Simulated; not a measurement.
# O8Cs2V2, PBE: a self-consistent calculation at fixed positions

Program: an electronic-structure code (development build), plane waves with its own PAW datasets. The cell is a known structure type with other elements put in, then strained and with its atoms displaced. It was generated, and needn't be a real material.

## Input

Lengths are in Å, energies in eV and positions fractional. Keys for the starting density, mixing and convergence are left out.

```yaml
crystal:
  lattice:
    - [-3.885277, 4.039903, 3.303381]
    - [4.061071, -3.966326, 3.41961]
    - [3.569976, 3.651024, -3.219719]
  atoms:
    - { symbol: O, position: [0.55196, 0.358959, 0.194061] }
    - { symbol: O, position: [0.104896, 0.419694, 0.327125] }
    - { symbol: O, position: [0.163184, 0.350531, 0.804161] }
    - { symbol: O, position: [0.112574, 0.795751, 0.695177] }
    - { symbol: O, position: [0.213093, 0.892948, 0.302261] }
    - { symbol: O, position: [0.641591, 0.464154, 0.805266] }
    - { symbol: O, position: [0.58539, 0.891502, 0.690608] }
    - { symbol: O, position: [0.647989, 0.826429, 0.188539] }
    - { symbol: Cs, position: [0.993815, 0.001528, 0.998662] }
    - { symbol: Cs, position: [0.74594, 0.247784, 0.489356] }
    - { symbol: V, position: [0.509922, 0.506841, 0.002739] }
    - { symbol: V, position: [0.248682, 0.743228, 0.502172] }
kpoints:
  mp_grid: { grid: [4, 4, 4], shift: [0.5, 0.5, 0.5] }
magnetization:
  spin_polarized: false
scf:
  occupations: { method: fermi_dirac }
  lower_state_search: "off"
hamiltonian:
  pseudopotentials: { kind: paw }
  xc: pbe
basis:
  ecutwfc: 420
```

## Result

- Free energy: -21699.9449 eV per cell, -1808.3287 eV per atom (its zero depends on the PAW datasets)
- Energy extrapolated to zero smearing: -21699.6714 eV per cell
- Valence electrons: 92
- k-points at the start of the run: 32
- Spin: not polarised

Electrons near each atom are the smooth valence density's integral over a sphere (radii in Å: O 0.95, Cs 1.40, V 1.40). The spheres may overlap, only waves up to 11 Å⁻¹ are summed, and the values aren't ionic charges.

| Atom | Electrons |
|---|---|
| O 1 | 5.57 |
| O 2 | 5.60 |
| O 3 | 5.50 |
| O 4 | 5.62 |
| O 5 | 5.52 |
| O 6 | 5.64 |
| O 7 | 5.54 |
| O 8 | 5.60 |
| Cs 9 | 6.75 |
| Cs 10 | 6.74 |
| V 11 | 14.46 |
| V 12 | 14.41 |

Long-wave Fourier components of the smooth valence density, as its integral over the cell times exp(-iG·r), in electrons:

| h k l | d, Å | Re | Im |
|---|---|---|---|
| 1 -1 0 | 5.639 | 0.19 | 0.55 |
| 0 0 1 | 5.189 | -0.51 | -0.06 |
| 0 1 0 | 5.173 | -9.26 | 9.53 |
| 1 0 0 | 5.116 | -8.76 | -7.53 |
| 0 1 -1 | 4.990 | -6.71 | -7.39 |
| 1 0 -1 | 4.904 | -9.37 | 9.10 |
| 1 -1 1 | 3.835 | 32.8 | -0.51 |
| 1 -1 -1 | 3.802 | 33.9 | -1.50 |
| 1 1 -1 | 3.357 | 0.55 | -1.13 |
| 1 -2 0 | 3.171 | -10.8 | 11.0 |
| 1 -2 1 | 3.137 | -12.8 | -11.6 |
| 2 -1 0 | 3.132 | -11.3 | 13.6 |
| 2 -1 -1 | 3.073 | -11.8 | -10.4 |
| 0 1 1 | 3.030 | -9.95 | -9.61 |

This state isn't known to be the ground state.
